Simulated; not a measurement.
# Sn2O2, a composed functional: a self-consistent calculation at fixed positions

Program: an electronic-structure code (development build), plane waves with its own PAW datasets. The cell matches entry 9008956 of the Crystallography Open Database, at 0.985 times its volume per atom.

## Input

Lengths are in Å, energies in eV and positions fractional. Keys for the starting density, mixing and convergence are left out.

```yaml
crystal:
  lattice:
    - [3.78257764, 0.0, 0.0]
    - [0.0, 3.78257764, 0.0]
    - [0.0, 0.0, 4.8112955]
  atoms:
    - { symbol: Sn, position: [0.0, 0.5, 0.2385] }
    - { symbol: Sn, position: [0.5, 0.0, 0.7615] }
    - { symbol: O, position: [0.0, 0.0, 0.0] }
    - { symbol: O, position: [0.5, 0.5, 0.0] }
kpoints:
  mp_grid: { grid: [5, 5, 4], shift: [0.0, 0.0, 0.5] }
magnetization:
  spin_polarized: false
scf:
  occupations: { method: fermi_dirac }
  lower_state_search: "off"
hamiltonian:
  pseudopotentials: { kind: paw }
  xc: { exchange: { rpbe: 0.37, slater: 0.63 }, correlation: pbe }
basis:
  ecutwfc: 420
```

## Result

- Free energy: -12911.8705 eV per cell, -3227.9676 eV per atom (its zero depends on the PAW datasets)
- Energy extrapolated to zero smearing: -12911.8682 eV per cell
- Valence electrons: 40
- k-points at the start of the run: 12
- Spin: not polarised

Electrons near each atom are the smooth valence density's integral over a sphere (radii in Å: Sn 1.40, O 0.95). The spheres may overlap, only waves up to 11 Å⁻¹ are summed, and the values aren't ionic charges.

| Atom | Electrons |
|---|---|
| Sn 1 | 12.25 |
| Sn 2 | 12.25 |
| O 3 | 5.66 |
| O 4 | 5.66 |

Long-wave Fourier components of the smooth valence density, as its integral over the cell times exp(-iG·r), in electrons:

| h k l | d, Å | Re | Im |
|---|---|---|---|
| 0 0 1 | 4.811 | 12.1 | 0.00 |
| 0 1 1 | 2.974 | 0.00 | 16.1 |
| 0 1 -1 | 2.974 | 0.00 | -16.1 |
| 1 0 1 | 2.974 | 0.00 | -16.1 |
| 1 0 -1 | 2.974 | 0.00 | 16.1 |
| 1 1 0 | 2.675 | -6.45 | 0.00 |
| 1 -1 0 | 2.675 | -6.45 | 0.00 |
| 0 0 2 | 2.406 | -5.38 | 0.00 |
| 1 1 1 | 2.338 | 6.50 | 0.00 |
| 1 1 -1 | 2.338 | 6.50 | 0.00 |
| 1 -1 1 | 2.338 | 6.50 | 0.00 |
| 1 -1 -1 | 2.338 | 6.50 | 0.00 |
| 0 1 2 | 2.030 | 0.00 | 1.46 |
| 0 1 -2 | 2.030 | 0.00 | -1.46 |

This state isn't known to be the ground state.
